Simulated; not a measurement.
# Sb2I6, PBE: a self-consistent calculation at fixed positions

Program: an electronic-structure code (development build), plane waves with its own PAW datasets. The cell matches entry 8104286 of the Crystallography Open Database, at 1.002 times its volume per atom.

## Input

Lengths are in Å, energies in eV and positions fractional. Keys for the starting density, mixing and convergence are left out.

```yaml
crystal:
  lattice:
    - [3.74239, 6.48201, 0.0]
    - [-3.74239, 6.48201, 0.0]
    - [0.0, -4.32134, 6.971123]
  atoms:
    - { symbol: Sb, position: [0.182, 0.182, 0.546] }
    - { symbol: Sb, position: [0.818, 0.818, 0.454] }
    - { symbol: I, position: [0.422, 0.0785, 0.2415] }
    - { symbol: I, position: [0.741, 0.422, 0.2415] }
    - { symbol: I, position: [0.0785, 0.741, 0.2415] }
    - { symbol: I, position: [0.578, 0.9215, 0.7585] }
    - { symbol: I, position: [0.259, 0.578, 0.7585] }
    - { symbol: I, position: [0.9215, 0.259, 0.7585] }
kpoints:
  mp_grid: { grid: [3, 3, 3], shift: [0.0, 0.0, 0.0] }
magnetization:
  spin_polarized: false
scf:
  occupations: { method: fermi_dirac }
  lower_state_search: "off"
hamiltonian:
  pseudopotentials: { kind: paw }
  xc: pbe
basis:
  ecutwfc: 420
```

## Result

- Free energy: -58049.1116 eV per cell, -7256.1390 eV per atom (its zero depends on the PAW datasets)
- Energy extrapolated to zero smearing: -58049.1116 eV per cell
- Valence electrons: 132
- k-points at the start of the run: 6
- Spin: not polarised

Electrons near each atom are the smooth valence density's integral over a sphere (radii in Å: Sb 1.40, I 1.40). The spheres may overlap, only waves up to 11 Å⁻¹ are summed, and the values aren't ionic charges.

| Atom | Electrons |
|---|---|
| Sb 1 | 12.85 |
| Sb 2 | 12.85 |
| I 3 | 15.05 |
| I 4 | 15.05 |
| I 5 | 15.05 |
| I 6 | 15.05 |
| I 7 | 15.05 |
| I 8 | 15.05 |

Long-wave Fourier components of the smooth valence density, as its integral over the cell times exp(-iG·r), in electrons:

| h k l | d, Å | Re | Im |
|---|---|---|---|
| 0 0 1 | 6.971 | -20.4 | 0.00 |
| 0 1 0 | 6.191 | 8.81 | 0.00 |
| 1 0 0 | 6.191 | 8.81 | 0.00 |
| 1 1 -1 | 6.191 | 8.81 | 0.00 |
| 0 1 -1 | 5.509 | -17.7 | 0.00 |
| 1 0 -1 | 5.509 | -17.7 | 0.00 |
| 1 1 0 | 5.509 | -17.7 | 0.00 |
| 0 1 1 | 4.069 | -1.60 | 0.00 |
| 1 0 1 | 4.069 | -1.60 | 0.00 |
| 1 1 -2 | 4.069 | -1.60 | 0.00 |
| 1 2 -1 | 3.742 | -15.1 | 0.00 |
| 1 -1 0 | 3.742 | -15.1 | 0.00 |
| 2 1 -1 | 3.742 | -15.1 | 0.00 |
| 0 1 -2 | 3.514 | 17.6 | 0.00 |

This state isn't known to be the ground state.
